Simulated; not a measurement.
# Ba2BiScF6, a composed functional: a self-consistent calculation at fixed positions

Program: an electronic-structure code (development build), plane waves with its own PAW datasets. The cell is a known structure type with other elements put in, at an estimated volume. It was generated, and needn't be a real material.

## Input

Lengths are in Å, energies in eV and positions fractional. Keys for the starting density, mixing and convergence are left out.

```yaml
crystal:
  lattice:
    - [0.0, 4.412819, 4.412819]
    - [4.412819, 0.0, 4.412819]
    - [4.412819, 4.412819, 0.0]
  atoms:
    - { symbol: Ba, position: [0.25, 0.25, 0.25] }
    - { symbol: Ba, position: [0.75, 0.75, 0.75] }
    - { symbol: Bi, position: [0.0, 0.0, 0.0] }
    - { symbol: Sc, position: [0.5, 0.5, 0.5] }
    - { symbol: F, position: [0.754, 0.246, 0.246] }
    - { symbol: F, position: [0.246, 0.754, 0.246] }
    - { symbol: F, position: [0.246, 0.754, 0.754] }
    - { symbol: F, position: [0.754, 0.246, 0.754] }
    - { symbol: F, position: [0.246, 0.246, 0.754] }
    - { symbol: F, position: [0.754, 0.754, 0.246] }
kpoints:
  mp_grid: { grid: [4, 4, 4], shift: [0.0, 0.0, 0.0] }
magnetization:
  spin_polarized: false
scf:
  occupations: { method: fermi_dirac }
  lower_state_search: "off"
hamiltonian:
  pseudopotentials: { kind: paw }
  xc:
    exchange: { pbe: { weight: 1.0, kappa: 0.714, mu: 0.1541 } }
    correlation: pbe
basis:
  ecutwfc: 420
```

## Result

- Free energy: -30976.7637 eV per cell, -3097.6764 eV per atom (its zero depends on the PAW datasets)
- Energy extrapolated to zero smearing: -30976.5990 eV per cell
- Valence electrons: 88
- k-points at the start of the run: 8
- Spin: not polarised

Electrons near each atom are the smooth valence density's integral over a sphere (radii in Å: Ba 1.40, Bi 1.40, Sc 1.40, F 0.96). The spheres may overlap, only waves up to 11 Å⁻¹ are summed, and the values aren't ionic charges.

| Atom | Electrons |
|---|---|
| Ba 1 | 7.40 |
| Ba 2 | 7.40 |
| Bi 3 | 13.08 |
| Sc 4 | 9.66 |
| F 5 | 6.71 |
| F 6 | 6.71 |
| F 7 | 6.71 |
| F 8 | 6.71 |
| F 9 | 6.71 |
| F 10 | 6.71 |

Long-wave Fourier components of the smooth valence density, as its integral over the cell times exp(-iG·r), in electrons:

| h k l | d, Å | Re | Im |
|---|---|---|---|
| 0 0 1 | 5.096 | 3.85 | 0.00 |
| 0 1 0 | 5.096 | 3.85 | 0.00 |
| 1 0 0 | 5.096 | 3.85 | 0.00 |
| 1 1 1 | 5.096 | 3.85 | 0.00 |
| 0 1 1 | 4.413 | 19.9 | 0.00 |
| 1 0 1 | 4.413 | 19.9 | 0.00 |
| 1 1 0 | 4.413 | 19.9 | 0.00 |
| 0 1 -1 | 3.120 | 11.0 | 0.00 |
| 1 0 -1 | 3.120 | 11.0 | 0.00 |
| 1 1 2 | 3.120 | 11.0 | 0.00 |
| 1 -1 0 | 3.120 | 11.0 | 0.00 |
| 1 2 1 | 3.120 | 11.0 | 0.00 |
| 2 1 1 | 3.120 | 11.0 | 0.00 |
| 0 1 2 | 2.661 | 0.89 | 0.00 |

This state isn't known to be the ground state.
